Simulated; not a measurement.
# Al8C3N4, PBE: a self-consistent calculation at fixed positions

Program: an electronic-structure code (development build), plane waves with its own PAW datasets. The cell is disordered. It was generated, and needn't be a real material.

## Input

Lengths are in Å, energies in eV and positions fractional. Keys for the starting density, mixing and convergence are left out.

```yaml
crystal:
  lattice:
    - [5.242643, -0.248578, 0.254932]
    - [0.038815, 6.130467, -0.045836]
    - [-0.167353, -0.045145, 5.534623]
  atoms:
    - { symbol: Al, position: [0.999184, 0.384944, 0.931536] }
    - { symbol: Al, position: [0.988195, 0.938594, 0.222734] }
    - { symbol: C, position: [0.325347, 0.220981, 0.108942] }
    - { symbol: Al, position: [0.151305, 0.867919, 0.78827] }
    - { symbol: Al, position: [0.563878, 0.554661, 0.004602] }
    - { symbol: "N", position: [0.09076, 0.567216, 0.309204] }
    - { symbol: Al, position: [0.798081, 0.621237, 0.599222] }
    - { symbol: C, position: [0.560917, 0.30383, 0.695039] }
    - { symbol: Al, position: [0.169419, 0.218978, 0.53283] }
    - { symbol: "N", position: [0.518054, 0.00925, 0.931212] }
    - { symbol: Al, position: [0.523041, 0.94121, 0.487738] }
    - { symbol: "N", position: [0.439749, 0.592389, 0.387349] }
    - { symbol: C, position: [0.819023, 0.087459, 0.743229] }
    - { symbol: "N", position: [0.298742, 0.539894, 0.695279] }
    - { symbol: Al, position: [0.736232, 0.289778, 0.313463] }
kpoints:
  mp_grid: { grid: [4, 3, 3], shift: [0.5, 0.5, 0.0] }
magnetization:
  spin_polarized: false
scf:
  occupations: { method: fermi_dirac }
  lower_state_search: "off"
hamiltonian:
  pseudopotentials: { kind: paw }
  xc: pbe
basis:
  ecutwfc: 420
```

## Result

- Free energy: -6570.4454 eV per cell, -438.0297 eV per atom (its zero depends on the PAW datasets)
- Energy extrapolated to zero smearing: -6570.3538 eV per cell
- Valence electrons: 56
- k-points at the start of the run: 18
- Spin: not polarised

Electrons near each atom are the smooth valence density's integral over a sphere (radii in Å: Al 1.40, C 1.06, N 1.02). The spheres may overlap, only waves up to 11 Å⁻¹ are summed, and the values aren't ionic charges.

| Atom | Electrons |
|---|---|
| Al 1 | 2.36 |
| Al 2 | 2.05 |
| C 3 | 3.41 |
| Al 4 | 2.32 |
| Al 5 | 2.23 |
| N 6 | 4.54 |
| Al 7 | 2.40 |
| C 8 | 3.53 |
| Al 9 | 2.39 |
| N 10 | 4.51 |
| Al 11 | 2.28 |
| N 12 | 4.62 |
| C 13 | 3.55 |
| N 14 | 4.69 |
| Al 15 | 2.38 |

Long-wave Fourier components of the smooth valence density, as its integral over the cell times exp(-iG·r), in electrons:

| h k l | d, Å | Re | Im |
|---|---|---|---|
| 0 1 0 | 6.125 | -5.16 | -3.64 |
| 0 0 1 | 5.536 | -2.65 | 3.71 |
| 1 0 0 | 5.249 | -6.79 | -4.75 |
| 0 1 -1 | 4.138 | 4.29 | -7.54 |
| 0 1 1 | 4.077 | 10.2 | 0.36 |
| 1 -1 0 | 4.069 | -2.87 | 4.80 |
| 1 1 0 | 3.907 | 1.75 | 8.26 |
| 1 0 1 | 3.844 | -4.32 | -2.56 |
| 1 0 -1 | 3.775 | 2.19 | 4.24 |
| 1 -1 1 | 3.317 | -3.33 | -4.62 |
| 1 -1 -1 | 3.242 | -0.05 | -2.63 |
| 1 1 1 | 3.198 | -9.29 | 2.73 |
| 1 1 -1 | 3.186 | -3.86 | -4.88 |
| 0 2 0 | 3.062 | 7.29 | -8.05 |

This state isn't known to be the ground state.
